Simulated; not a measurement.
# NaLaSe2, r2SCAN: a self-consistent calculation at fixed positions

Program: an electronic-structure code (development build), plane waves with its own PAW datasets. The cell is a known structure type with other elements put in, at an estimated volume. It was generated, and needn't be a real material.

## Input

Lengths are in Å, energies in eV and positions fractional. Keys for the starting density, mixing and convergence are left out.

```yaml
crystal:
  lattice:
    - [2.03195, 3.519441, 0.0]
    - [-2.03195, 3.519441, 0.0]
    - [0.0, -2.34629, 7.157705]
  atoms:
    - { symbol: Na, position: [0.0, 0.0, 0.0] }
    - { symbol: La, position: [0.5, 0.5, 0.5] }
    - { symbol: Se, position: [0.23958, 0.23958, 0.71874] }
    - { symbol: Se, position: [0.76042, 0.76042, 0.28126] }
kpoints:
  mp_grid: { grid: [5, 5, 3], shift: [0.0, 0.0, 0.5] }
magnetization:
  spin_polarized: false
scf:
  occupations: { method: fermi_dirac }
  lower_state_search: "off"
hamiltonian:
  pseudopotentials: { kind: paw }
  xc: r2scan
basis:
  ecutwfc: 500
```

## Result

- Free energy: -18716.8389 eV per cell, -4679.2097 eV per atom (its zero depends on the PAW datasets)
- Energy extrapolated to zero smearing: -18716.8389 eV per cell
- Valence electrons: 52
- k-points at the start of the run: 24
- Spin: not polarised

Electrons near each atom are the smooth valence density's integral over a sphere (radii in Å: Na 1.40, La 1.40, Se 1.40). The spheres may overlap, only waves up to 11 Å⁻¹ are summed, and the values aren't ionic charges.

| Atom | Electrons |
|---|---|
| Na 1 | 8.20 |
| La 2 | 8.32 |
| Se 3 | 15.25 |
| Se 4 | 15.25 |

Long-wave Fourier components of the smooth valence density, as the integral over the cell of the density times exp(-iG·r), in electrons:

| h k l | d, Å | Re | Im |
|---|---|---|---|
| 0 0 1 | 7.158 | -6.41 | 0.00 |
| 0 0 2 | 3.579 | -10.2 | 0.00 |
| 0 1 0 | 3.473 | 3.61 | 0.00 |
| 1 1 -1 | 3.473 | 3.61 | 0.00 |
| 1 0 0 | 3.473 | 3.61 | 0.00 |
| 0 1 -1 | 3.344 | -11.6 | 0.00 |
| 1 1 0 | 3.344 | -11.6 | 0.00 |
| 1 0 -1 | 3.344 | -11.6 | 0.00 |
| 0 1 1 | 2.943 | 31.4 | 0.00 |
| 1 1 -2 | 2.943 | 31.4 | 0.00 |
| 1 0 1 | 2.943 | 31.4 | 0.00 |
| 0 1 -2 | 2.722 | 9.65 | 0.00 |
| 1 1 1 | 2.722 | 9.65 | 0.00 |
| 1 0 -2 | 2.722 | 9.65 | 0.00 |

This state isn't known to be the ground state.
